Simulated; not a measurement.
# TiF6Sc, PBE: a self-consistent calculation at fixed positions

Program: an electronic-structure code (development build), plane waves with its own PAW datasets. The cell is a known structure type with other elements put in, then strained and with its atoms displaced. It was generated, and needn't be a real material.

## Input

Lengths are in Å, energies in eV and positions fractional. Keys for the starting density, mixing and convergence are left out.

```yaml
crystal:
  lattice:
    - [-0.006544, 4.090544, 4.106197]
    - [4.15466, 0.014508, 4.085144]
    - [4.217078, 4.13191, -0.047909]
  atoms:
    - { symbol: Ti, position: [0.490995, 0.504277, 0.529225] }
    - { symbol: F, position: [0.283454, 0.256725, 0.739849] }
    - { symbol: F, position: [0.752411, 0.80073, 0.242645] }
    - { symbol: F, position: [0.727876, 0.249938, 0.207667] }
    - { symbol: F, position: [0.214897, 0.791999, 0.781541] }
    - { symbol: F, position: [0.298833, 0.730376, 0.225449] }
    - { symbol: F, position: [0.788932, 0.215564, 0.741234] }
    - { symbol: Sc, position: [0.066501, 0.990835, 0.995642] }
kpoints:
  mp_grid: { grid: [4, 4, 4], shift: [0.0, 0.5, 0.5] }
magnetization:
  spin_polarized: false
scf:
  occupations: { method: fermi_dirac }
  lower_state_search: "off"
hamiltonian:
  pseudopotentials: { kind: paw }
  xc: pbe
basis:
  ecutwfc: 420
```

## Result

- Free energy: -9495.3520 eV per cell, -1186.9190 eV per atom (its zero depends on the PAW datasets)
- Energy extrapolated to zero smearing: -9495.2244 eV per cell
- Valence electrons: 65
- k-points at the start of the run: 32
- Spin: not polarised

Electrons near each atom are the smooth valence density's integral over a sphere (radii in Å: Ti 1.40, F 0.96, Sc 1.40). The spheres may overlap, only waves up to 11 Å⁻¹ are summed, and the values aren't ionic charges.

| Atom | Electrons |
|---|---|
| Ti 1 | 10.73 |
| F 2 | 6.76 |
| F 3 | 6.67 |
| F 4 | 6.67 |
| F 5 | 6.78 |
| F 6 | 6.75 |
| F 7 | 6.68 |
| Sc 8 | 10.57 |

Long-wave Fourier components of the smooth valence density, as its integral over the cell times exp(-iG·r), in electrons:

| h k l | d, Å | Re | Im |
|---|---|---|---|
| 0 0 1 | 4.835 | 2.72 | 1.92 |
| 1 0 0 | 4.771 | -2.75 | -3.23 |
| 1 1 1 | 4.761 | 3.12 | -1.02 |
| 0 1 0 | 4.740 | 3.08 | 0.23 |
| 0 1 1 | 4.188 | 28.7 | 1.86 |
| 1 1 0 | 4.119 | 28.5 | 0.50 |
| 1 0 1 | 4.104 | 27.6 | 0.05 |
| 1 0 -1 | 2.961 | 1.40 | -4.72 |
| 1 1 2 | 2.951 | 3.16 | -8.43 |
| 0 1 -1 | 2.917 | 2.42 | 1.36 |
| 1 2 1 | 2.913 | 3.95 | 3.72 |
| 1 -1 0 | 2.912 | 2.92 | -0.14 |
| 2 1 1 | 2.898 | 0.91 | 4.47 |
| 0 1 2 | 2.540 | -7.06 | 3.69 |

This state isn't known to be the ground state.
